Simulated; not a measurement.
# Ir2Sb2S2, ωPBEh: a self-consistent calculation at fixed positions

Program: an electronic-structure code (development build), plane waves with its own PAW datasets. The cell is a known structure type with other elements put in, at an estimated volume. It was generated, and needn't be a real material.

## Input

Lengths are in Å, energies in eV and positions fractional. Keys for the starting density, mixing and convergence are left out.

```yaml
crystal:
  lattice:
    - [5.01774435, 0.0, 0.0]
    - [0.0, 6.02582357, 0.0]
    - [0.0, 0.0, 3.71516968]
  atoms:
    - { symbol: Ir, position: [0.2806, 0.0, 0.0], spin: 1.0 }
    - { symbol: Ir, position: [0.7194, 0.5, 0.5], spin: 1.0 }
    - { symbol: Sb, position: [0.0412, 0.374, 0.0] }
    - { symbol: Sb, position: [0.9588, 0.874, 0.5] }
    - { symbol: S, position: [0.454, 0.6337, 0.0] }
    - { symbol: S, position: [0.546, 0.1337, 0.5] }
kpoints:
  mp_grid: { grid: [2, 2, 3], shift: [0, 0, 0] }
magnetization:
  spin_polarized: true
scf:
  occupations: { method: gaussian, width: 0.0132 }
hamiltonian:
  pseudopotentials: { kind: paw }
  xc: wpbeh
basis:
  ecutwfc: 420
```

## Result

The hybrid ran on the mesh above. Its free energy and density were then corrected to a 4×3×5 mesh, by adding the change that a PBE run showed between the two meshes.

- Free energy: -38632.7162 eV per cell, -6438.7860 eV per atom (its zero depends on the PAW datasets)
- Valence electrons: 76
- k-points at the start of the run: 8
- Spin: collinear, with every site's spin moment under 0.01 μB

Electrons near each atom are the smooth valence density's integral over a sphere (radii in Å: Ir 1.40, Sb 1.40, S 1.32). The spheres may overlap, only waves up to 11 Å⁻¹ are summed, and the values aren't ionic charges.

| Atom | Electrons |
|---|---|
| Ir 1 | 16.32 |
| Ir 2 | 16.32 |
| Sb 3 | 13.30 |
| Sb 4 | 13.30 |
| S 5 | 5.56 |
| S 6 | 5.56 |

Long-wave Fourier components of the smooth valence density, as its integral over the cell times exp(-iG·r), in electrons:

| h k l | d, Å | Re | Im |
|---|---|---|---|
| 1 0 0 | 5.018 | 9.51 | 0.00 |
| 1 1 0 | 3.856 | -2.33 | -18.8 |
| 1 -1 0 | 3.856 | 2.33 | -18.8 |
| 0 1 1 | 3.162 | 4.27 | -8.98 |
| 0 1 -1 | 3.162 | 4.27 | -8.98 |
| 0 2 0 | 3.013 | 19.3 | 12.6 |
| 1 0 1 | 2.986 | 0.00 | -25.5 |
| 1 0 -1 | 2.986 | 0.00 | -25.5 |
| 1 1 1 | 2.675 | -11.5 | -13.9 |
| 1 1 -1 | 2.675 | -11.5 | -13.9 |
| 1 -1 1 | 2.675 | -11.5 | 13.9 |
| 1 -1 -1 | 2.675 | -11.5 | 13.9 |
| 1 2 0 | 2.583 | -2.90 | 18.6 |
| 1 -2 0 | 2.583 | -2.90 | -18.6 |

This state isn't known to be the ground state.
